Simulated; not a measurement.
# Rb2Br6V2, a composed functional: a self-consistent calculation at fixed positions

Program: an electronic-structure code (development build), plane waves with its own PAW datasets. The cell is a known structure type with other elements put in, then strained and with its atoms displaced. It was generated, and needn't be a real material.

## Input

Lengths are in Å, energies in eV and positions fractional. Keys for the starting density, mixing and convergence are left out.

```yaml
crystal:
  lattice:
    - [6.991271, 0.05026, 0.201437]
    - [-3.452109, 6.159453, -0.055773]
    - [0.170983, 0.044053, 6.262139]
  atoms:
    - { symbol: Rb, position: [0.325149, 0.669117, 0.771725] }
    - { symbol: Rb, position: [0.641381, 0.322058, 0.25436] }
    - { symbol: Br, position: [0.187488, 0.319378, 0.259464] }
    - { symbol: Br, position: [0.832052, 0.133713, 0.762685] }
    - { symbol: Br, position: [0.658703, 0.827681, 0.249273] }
    - { symbol: Br, position: [0.830465, 0.677429, 0.758219] }
    - { symbol: Br, position: [0.147702, 0.837631, 0.245915] }
    - { symbol: Br, position: [0.311794, 0.164616, 0.739362] }
    - { symbol: V, position: [0.004413, 0.005296, 0.002576] }
    - { symbol: V, position: [0.980671, 0.99502, 0.479136] }
kpoints:
  mp_grid: { grid: [3, 3, 3], shift: [0.0, 0.0, 0.0] }
magnetization:
  spin_polarized: false
scf:
  occupations: { method: tetrahedron }
  lower_state_search: "off"
hamiltonian:
  pseudopotentials: { kind: paw }
  xc: { exchange: r2scan, correlation: pbesol }
basis:
  ecutwfc: 500
```

## Result

- Free energy: -29216.8790 eV per cell, -2921.6879 eV per atom (its zero depends on the PAW datasets)
- Valence electrons: 86
- k-points at the start of the run: 14
- Spin: not polarised

Electrons near each atom are the smooth valence density's integral over a sphere (radii in Å: Rb 1.40, Br 1.40, V 1.40). The spheres may overlap, only waves up to 11 Å⁻¹ are summed, and the values aren't ionic charges.

| Atom | Electrons |
|---|---|
| Rb 1 | 7.46 |
| Rb 2 | 7.47 |
| Br 3 | 6.28 |
| Br 4 | 6.31 |
| Br 5 | 6.25 |
| Br 6 | 6.23 |
| Br 7 | 6.31 |
| Br 8 | 6.25 |
| V 9 | 12.29 |
| V 10 | 12.29 |

Long-wave Fourier components of the smooth valence density, as its integral over the cell times exp(-iG·r), in electrons:

| h k l | d, Å | Re | Im |
|---|---|---|---|
| 0 0 1 | 6.254 | 1.08 | -1.79 |
| 0 1 0 | 6.184 | 23.8 | 0.52 |
| 1 0 0 | 6.116 | 21.0 | -0.12 |
| 1 -1 0 | 6.045 | 25.2 | 0.59 |
| 1 0 1 | 4.500 | 2.31 | -1.06 |
| 1 -1 1 | 4.440 | -4.49 | -1.96 |
| 0 1 1 | 4.428 | -3.38 | -0.26 |
| 0 1 -1 | 4.367 | 3.22 | 1.81 |
| 1 -1 -1 | 4.259 | 3.15 | 2.04 |
| 1 0 -1 | 4.256 | -1.80 | -1.65 |
| 1 1 0 | 3.571 | 20.7 | 2.77 |
| 1 -2 0 | 3.529 | 21.4 | 3.14 |
| 2 -1 0 | 3.491 | 20.5 | 1.20 |
| 1 1 1 | 3.157 | 1.97 | -2.99 |

This state isn't known to be the ground state.
